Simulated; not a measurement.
# O6Ba2Co2, a composed functional: a self-consistent calculation at fixed positions

Program: an electronic-structure code (development build), plane waves with its own PAW datasets. The cell is strained, with displaced atoms. It was generated, and needn't be a real material.

## Input

Lengths are in Å, energies in eV and positions fractional. Keys for the starting density, mixing and convergence are left out.

```yaml
crystal:
  lattice:
    - [2.889524, 5.036296, -0.057036]
    - [-2.740703, 4.950374, -0.09049]
    - [0.028846, -0.073442, 4.748134]
  atoms:
    - { symbol: O, position: [0.827507, 0.829726, 0.292558] }
    - { symbol: O, position: [0.177267, 0.65976, 0.761715] }
    - { symbol: O, position: [0.350089, 0.806226, 0.207167] }
    - { symbol: O, position: [0.179299, 0.173911, 0.744902] }
    - { symbol: O, position: [0.826919, 0.327647, 0.22699] }
    - { symbol: O, position: [0.667502, 0.165246, 0.754319] }
    - { symbol: Ba, position: [0.330991, 0.356406, 0.273099] }
    - { symbol: Ba, position: [0.682735, 0.680067, 0.755485] }
    - { symbol: Co, position: [0.053873, 0.95681, 0.010983] }
    - { symbol: Co, position: [0.992737, 0.984372, 0.49679] }
kpoints:
  mp_grid: { grid: [4, 4, 4], shift: [0.0, 0.0, 0.5] }
magnetization:
  spin_polarized: false
scf:
  occupations: { method: gaussian, width: 0.0529 }
  lower_state_search: "off"
hamiltonian:
  pseudopotentials: { kind: paw }
  xc:
    exchange: { pbe: { weight: 1.0, kappa: 1.272, mu: 0.1127 } }
    correlation: lda
basis:
  ecutwfc: 420
```

## Result

- Free energy: -25441.8626 eV per cell, -2544.1863 eV per atom (its zero depends on the PAW datasets)
- Energy extrapolated to zero smearing: -25441.8524 eV per cell
- Valence electrons: 90
- k-points at the start of the run: 32
- Spin: not polarised

Electrons near each atom are the smooth valence density's integral over a sphere (radii in Å: O 0.95, Ba 1.40, Co 1.39). The spheres may overlap, only waves up to 11 Å⁻¹ are summed, and the values aren't ionic charges.

| Atom | Electrons |
|---|---|
| O 1 | 5.58 |
| O 2 | 5.61 |
| O 3 | 5.63 |
| O 4 | 5.49 |
| O 5 | 5.50 |
| O 6 | 5.51 |
| Ba 7 | 7.42 |
| Ba 8 | 7.41 |
| Co 9 | 17.55 |
| Co 10 | 17.11 |

Long-wave Fourier components of the smooth valence density, as its integral over the cell times exp(-iG·r), in electrons:

| h k l | d, Å | Re | Im |
|---|---|---|---|
| 1 1 0 | 4.990 | 28.2 | 2.75 |
| 1 0 0 | 4.967 | 27.0 | -3.80 |
| 0 1 0 | 4.840 | 26.6 | 6.23 |
| 0 0 1 | 4.746 | 0.42 | -0.78 |
| 1 1 -1 | 3.493 | 3.40 | -2.57 |
| 1 0 -1 | 3.438 | -2.61 | -5.21 |
| 0 1 -1 | 3.433 | -2.46 | 2.49 |
| 1 0 1 | 3.425 | -0.46 | -6.60 |
| 1 1 1 | 3.388 | 1.14 | -8.67 |
| 0 1 1 | 3.346 | 0.93 | 2.74 |
| 2 1 0 | 2.903 | 20.8 | -3.05 |
| 1 2 0 | 2.826 | 20.7 | 4.55 |
| 1 -1 0 | 2.814 | 19.5 | -5.52 |
| 2 1 -1 | 2.499 | -0.08 | -5.19 |

This state isn't known to be the ground state.
